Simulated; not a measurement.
# Se2Sm2Cu2, PBE: a self-consistent calculation at fixed positions

Program: an electronic-structure code (development build), plane waves with its own PAW datasets. The cell is a known structure type with other elements put in, at an estimated volume. It was generated, and needn't be a real material.

## Input

Lengths are in Å, energies in eV and positions fractional. Keys for the starting density, mixing and convergence are left out.

```yaml
crystal:
  lattice:
    - [4.26281917, 0.0, 0.0]
    - [0.0, 4.26281917, 0.0]
    - [0.0, 0.0, 7.09083469]
  atoms:
    - { symbol: Se, position: [0.25, 0.25, 0.723] }
    - { symbol: Se, position: [0.75, 0.75, 0.277] }
    - { symbol: Sm, position: [0.25, 0.25, 0.151] }
    - { symbol: Sm, position: [0.75, 0.75, 0.849] }
    - { symbol: Cu, position: [0.75, 0.25, 0.5] }
    - { symbol: Cu, position: [0.25, 0.75, 0.5] }
kpoints:
  mp_grid: { grid: [4, 4, 3], shift: [0.0, 0.0, 0.5] }
magnetization:
  spin_polarized: true
scf:
  occupations: { method: gaussian, width: 0.0206 }
hamiltonian:
  pseudopotentials: { kind: paw }
  xc: pbe
basis:
  ecutwfc: 420
```

## Result

- Free energy: -40681.7393 eV per cell, -6780.2899 eV per atom (its zero depends on the PAW datasets)
- Energy extrapolated to zero smearing: -40681.7387 eV per cell
- Valence electrons: 102
- k-points at the start of the run: 12
- Spin: collinear
- Total spin moment of the cell: about 13.8 μB

Electrons near each atom are the smooth valence density's integral over a sphere (radii in Å: Se 1.40, Sm 1.40, Cu 1.40). The spheres may overlap, only waves up to 11 Å⁻¹ are summed, and the values aren't ionic charges. The spin moments are the program's own, from other spheres that don't overlap.

| Atom | Electrons | Spin moment, μB |
|---|---|---|
| Se 1 | 15.13 | 0.03 |
| Se 2 | 15.13 | 0.03 |
| Sm 3 | 13.84 | 5.93 |
| Sm 4 | 13.84 | 5.93 |
| Cu 5 | 18.41 | 0.08 |
| Cu 6 | 18.41 | 0.08 |

Long-wave Fourier components of the smooth valence density, as its integral over the cell times exp(-iG·r), in electrons:

| h k l | d, Å | Re | Im |
|---|---|---|---|
| 0 0 1 | 7.091 | -24.6 | 0.00 |
| 0 1 1 | 3.653 | 7.18 | 0.00 |
| 0 1 -1 | 3.653 | -7.18 | 0.00 |
| 1 0 1 | 3.653 | 7.18 | 0.00 |
| 1 0 -1 | 3.653 | -7.18 | 0.00 |
| 0 0 2 | 3.545 | 2.07 | 0.00 |
| 1 1 0 | 3.014 | -10.2 | 0.00 |
| 1 -1 0 | 3.014 | 10.2 | 0.00 |
| 1 1 1 | 2.774 | -34.1 | 0.00 |
| 1 1 -1 | 2.774 | -34.1 | 0.00 |
| 1 -1 1 | 2.774 | 34.1 | 0.00 |
| 1 -1 -1 | 2.774 | 34.1 | 0.00 |
| 0 1 2 | 2.726 | -21.8 | 0.00 |
| 0 1 -2 | 2.726 | 21.8 | 0.00 |

This state isn't known to be the ground state. An open f shell has many self-consistent states, and a run often ends in a higher one.
